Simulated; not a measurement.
# ZrOs, a composed functional: a self-consistent calculation at fixed positions

Program: an electronic-structure code (development build), plane waves with its own PAW datasets. The cell matches entry 1523503 of the Crystallography Open Database, at 0.966 times its volume per atom.

## Input

Lengths are in Å, energies in eV and positions fractional. Keys for the starting density, mixing and convergence are left out.

```yaml
crystal:
  lattice:
    - [3.2253212, 0.0, 0.0]
    - [0.0, 3.2253212, 0.0]
    - [0.0, 0.0, 3.2253212]
  atoms:
    - { symbol: Zr, position: [0.5, 0.5, 0.5] }
    - { symbol: Os, position: [0.0, 0.0, 0.0], spin: 2.0 }
kpoints:
  mp_grid: { grid: [3, 3, 3], shift: [0, 0, 0] }
magnetization:
  spin_polarized: true
scf:
  occupations: { method: fermi_dirac }
hamiltonian:
  pseudopotentials: { kind: paw }
  xc: { exchange: pbe, correlation: pbe, exx: { coeff: 0.24 } }
basis:
  ecutwfc: 420
```

## Result

The hybrid ran on the mesh above. Its free energy and density were then corrected to a 6×6×6 mesh, by adding the change that a PBE run showed between the two meshes.

- Free energy: -15570.4318 eV per cell, -7785.2159 eV per atom (its zero depends on the PAW datasets)
- Valence electrons: 28
- k-points at the start of the run: 4
- Spin: collinear, with every site's spin moment under 0.01 μB

Electrons near each atom are the smooth valence density's integral over a sphere (radii in Å: Zr 1.40, Os 1.40). The spheres may overlap, only waves up to 11 Å⁻¹ are summed, and the values aren't ionic charges.

| Atom | Electrons |
|---|---|
| Zr 1 | 10.28 |
| Os 2 | 15.00 |

Long-wave Fourier components of the smooth valence density, as its integral over the cell times exp(-iG·r), in electrons:

| h k l | d, Å | Re | Im |
|---|---|---|---|
| 0 0 1 | 3.225 | 3.38 | 0.00 |
| 0 1 0 | 3.225 | 3.38 | 0.00 |
| 1 0 0 | 3.225 | 3.38 | 0.00 |
| 0 1 1 | 2.281 | 10.3 | 0.00 |
| 0 1 -1 | 2.281 | 10.3 | 0.00 |
| 1 0 1 | 2.281 | 10.3 | 0.00 |
| 1 0 -1 | 2.281 | 10.3 | 0.00 |
| 1 1 0 | 2.281 | 10.3 | 0.00 |
| 1 -1 0 | 2.281 | 10.3 | 0.00 |
| 1 1 1 | 1.862 | 1.64 | 0.00 |
| 1 1 -1 | 1.862 | 1.64 | 0.00 |
| 1 -1 1 | 1.862 | 1.64 | 0.00 |
| 1 -1 -1 | 1.862 | 1.64 | 0.00 |
| 0 0 2 | 1.613 | 4.87 | 0.00 |

This state isn't known to be the ground state.
